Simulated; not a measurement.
# La3In, a composed functional: a self-consistent calculation at fixed positions

Program: an electronic-structure code (development build), plane waves with its own PAW datasets. The cell is strained, with displaced atoms. It was generated, and needn't be a real material.

## Input

Lengths are in Å, energies in eV and positions fractional. Keys for the starting density, mixing and convergence are left out.

```yaml
crystal:
  lattice:
    - [5.038359, 0.04927, 0.000164]
    - [0.04927, 5.030471, -0.022969]
    - [0.000164, -0.022969, 4.980554]
  atoms:
    - { symbol: La, position: [0.963531, 0.489332, 0.53497] }
    - { symbol: La, position: [0.481238, 0.98159, 0.490577] }
    - { symbol: La, position: [0.483001, 0.462442, 0.971124] }
    - { symbol: In, position: [0.015746, 0.984528, 0.042565] }
kpoints:
  mp_grid: { grid: [4, 4, 4], shift: [0.5, 0.0, 0.5] }
magnetization:
  spin_polarized: false
scf:
  occupations: { method: cold, width: 0.1075 }
  lower_state_search: "off"
hamiltonian:
  pseudopotentials: { kind: paw }
  xc:
    exchange: { pbe: { weight: 1.0, kappa: 1.211, mu: 0.1696 } }
    correlation: pbe
basis:
  ecutwfc: 420
```

## Result

- Free energy: -24170.2430 eV per cell, -6042.5607 eV per atom (its zero depends on the PAW datasets)
- Energy extrapolated to zero smearing: -24170.2419 eV per cell
- Valence electrons: 46
- k-points at the start of the run: 32
- Spin: not polarised

Electrons near each atom are the smooth valence density's integral over a sphere (radii in Å: La 1.40, In 1.40). The spheres may overlap, only waves up to 11 Å⁻¹ are summed, and the values aren't ionic charges.

| Atom | Electrons |
|---|---|
| La 1 | 8.32 |
| La 2 | 8.31 |
| La 3 | 8.33 |
| In 4 | 11.50 |

Long-wave Fourier components of the smooth valence density, as its integral over the cell times exp(-iG·r), in electrons:

| h k l | d, Å | Re | Im |
|---|---|---|---|
| 1 0 0 | 5.038 | 2.97 | -1.03 |
| 0 1 0 | 5.030 | 3.27 | -0.36 |
| 0 0 1 | 4.980 | 2.83 | -0.28 |
| 1 1 0 | 3.595 | 3.64 | -0.99 |
| 0 1 -1 | 3.555 | 2.82 | 3.99 |
| 1 0 1 | 3.542 | 3.13 | -3.72 |
| 1 0 -1 | 3.541 | 3.96 | -0.07 |
| 1 -1 0 | 3.525 | 3.47 | -3.17 |
| 0 1 1 | 3.523 | 3.93 | -5.16 |
| 1 1 -1 | 2.924 | 17.8 | 5.04 |
| 1 1 1 | 2.906 | 17.5 | 1.29 |
| 1 -1 1 | 2.886 | 17.5 | -3.01 |
| 1 -1 -1 | 2.868 | 17.6 | 0.54 |
| 2 0 0 | 2.519 | 14.1 | 1.21 |

This state isn't known to be the ground state.
